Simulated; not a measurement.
# F6FeSn, PBE: a self-consistent calculation at fixed positions

Program: an electronic-structure code (development build), plane waves with its own PAW datasets. The cell is strained, with displaced atoms. It was generated, and needn't be a real material.

## Input

Lengths are in Å, energies in eV and positions fractional. Keys for the starting density, mixing and convergence are left out.

```yaml
crystal:
  lattice:
    - [5.417329, 0.081621, 0.0143]
    - [-2.637979, 4.519216, 0.03572]
    - [-2.672383, 1.52323, 4.726445]
  atoms:
    - { symbol: F, position: [0.413986, 0.947316, 0.25918] }
    - { symbol: F, position: [0.011781, 0.195826, 0.245496] }
    - { symbol: F, position: [0.819383, 0.599074, 0.263997] }
    - { symbol: F, position: [0.620072, 0.021268, 0.764235] }
    - { symbol: F, position: [0.986362, 0.796292, 0.752827] }
    - { symbol: F, position: [0.196163, 0.403886, 0.761868] }
    - { symbol: Fe, position: [0.502306, 0.522023, 0.46438] }
    - { symbol: Sn, position: [0.945335, 0.991575, 0.966907] }
kpoints:
  mp_grid: { grid: [4, 4, 4], shift: [0.0, 0.5, 0.5] }
magnetization:
  spin_polarized: true
  magnetic_field: 2.85
scf:
  occupations: { method: fermi_dirac, width: 0.0141 }
hamiltonian:
  pseudopotentials: { kind: paw }
  xc: pbe
basis:
  ecutwfc: 420
```

## Result

- Free energy: -15352.2561 eV per cell, -1919.0320 eV per atom (its zero depends on the PAW datasets)
- Energy extrapolated to zero smearing: -15352.2561 eV per cell
- Valence electrons: 72
- k-points at the start of the run: 32
- Spin: collinear
- Total spin moment of the cell: about 4.0 μB

Electrons near each atom are the smooth valence density's integral over a sphere (radii in Å: F 0.96, Fe 1.40, Sn 1.40). The spheres may overlap, only waves up to 11 Å⁻¹ are summed, and the values aren't ionic charges. The spin moments are the program's own, from other spheres that don't overlap.

| Atom | Electrons | Spin moment, μB |
|---|---|---|
| F 1 | 6.63 | 0.08 |
| F 2 | 6.65 | 0.02 |
| F 3 | 6.70 | 0.03 |
| F 4 | 6.96 | 0.01 |
| F 5 | 6.66 | 0.02 |
| F 6 | 6.68 | 0.01 |
| Fe 7 | 14.52 | 3.47 |
| Sn 8 | 13.50 | 0.00 |

Long-wave Fourier components of the smooth valence density, as its integral over the cell times exp(-iG·r), in electrons:

| h k l | d, Å | Re | Im |
|---|---|---|---|
| 0 0 1 | 4.719 | -2.28 | -0.87 |
| 1 0 0 | 4.496 | 3.98 | 4.47 |
| 1 -1 -1 | 4.377 | 2.67 | 2.21 |
| 0 1 0 | 4.315 | 2.97 | 3.75 |
| 1 0 -1 | 3.902 | 18.7 | -2.34 |
| 0 1 1 | 3.865 | 20.1 | 2.50 |
| 1 -1 0 | 3.845 | 18.0 | 6.37 |
| 1 0 1 | 2.850 | 19.9 | 6.23 |
| 1 -1 -2 | 2.811 | 20.5 | -5.16 |
| 0 1 -1 | 2.770 | 19.3 | -5.69 |
| 2 -1 -1 | 2.708 | 1.18 | 4.13 |
| 1 1 0 | 2.685 | 4.46 | 1.85 |
| 1 -2 -1 | 2.616 | 5.90 | 0.28 |
| 0 1 2 | 2.425 | -8.43 | -0.91 |

This state isn't known to be the ground state.
